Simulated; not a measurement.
# GdCo2B2, r2SCAN: a self-consistent calculation at fixed positions

Program: an electronic-structure code (development build), plane waves with its own PAW datasets. The cell matches entry 1510994 of the Crystallography Open Database, at 1.008 times its volume per atom.

## Input

Lengths are in Å, energies in eV and positions fractional. Keys for the starting density, mixing and convergence are left out.

```yaml
crystal:
  lattice:
    - [-1.79531279, 1.79531279, 4.7126334]
    - [1.79531279, -1.79531279, 4.7126334]
    - [1.79531279, 1.79531279, -4.7126334]
  atoms:
    - { symbol: Gd, position: [0.0, 0.0, 0.0] }
    - { symbol: Co, position: [0.75, 0.25, 0.5] }
    - { symbol: Co, position: [0.25, 0.75, 0.5] }
    - { symbol: B, position: [0.375, 0.375, 0.0] }
    - { symbol: B, position: [0.625, 0.625, 0.0] }
kpoints:
  mp_grid: { grid: [5, 5, 7], shift: [0.5, 0.5, 0.0] }
magnetization:
  spin_polarized: false
scf:
  occupations: { method: fermi_dirac }
  lower_state_search: standard
hamiltonian:
  pseudopotentials: { kind: paw }
  xc: r2scan
basis:
  ecutwfc: 500
```

## Result

- Free energy: -19915.9097 eV per cell, -3983.1819 eV per atom (its zero depends on the PAW datasets)
- Energy extrapolated to zero smearing: -19915.8063 eV per cell
- Valence electrons: 58
- k-points at the start of the run: 54
- Spin: not polarised

Electrons near each atom are the smooth valence density's integral over a sphere (radii in Å: Gd 1.40, Co 1.39, B 1.15). The spheres may overlap, only waves up to 11 Å⁻¹ are summed, and the values aren't ionic charges.

| Atom | Electrons |
|---|---|
| Gd 1 | 15.91 |
| Co 2 | 17.19 |
| Co 3 | 17.19 |
| B 4 | 2.78 |
| B 5 | 2.78 |

Long-wave Fourier components of the smooth valence density, as its integral over the cell times exp(-iG·r), in electrons:

| h k l | d, Å | Re | Im |
|---|---|---|---|
| 1 1 -1 | 4.713 | -15.8 | 0.00 |
| 0 1 -1 | 3.355 | 9.23 | 0.00 |
| 0 1 0 | 3.355 | 9.23 | 0.00 |
| 1 0 0 | 3.355 | 9.23 | 0.00 |
| 1 0 -1 | 3.355 | 9.23 | 0.00 |
| 0 0 1 | 2.539 | -12.0 | 0.00 |
| 1 -1 0 | 2.539 | -12.0 | 0.00 |
| 1 2 -2 | 2.364 | 9.44 | 0.00 |
| 1 2 -1 | 2.364 | 9.44 | 0.00 |
| 2 1 -2 | 2.364 | 9.44 | 0.00 |
| 2 1 -1 | 2.364 | 9.44 | 0.00 |
| 2 2 -2 | 2.356 | 28.2 | 0.00 |
| 0 2 -1 | 2.235 | 28.6 | 0.00 |
| 1 1 -2 | 2.235 | 28.6 | 0.00 |

This state isn't known to be the ground state.
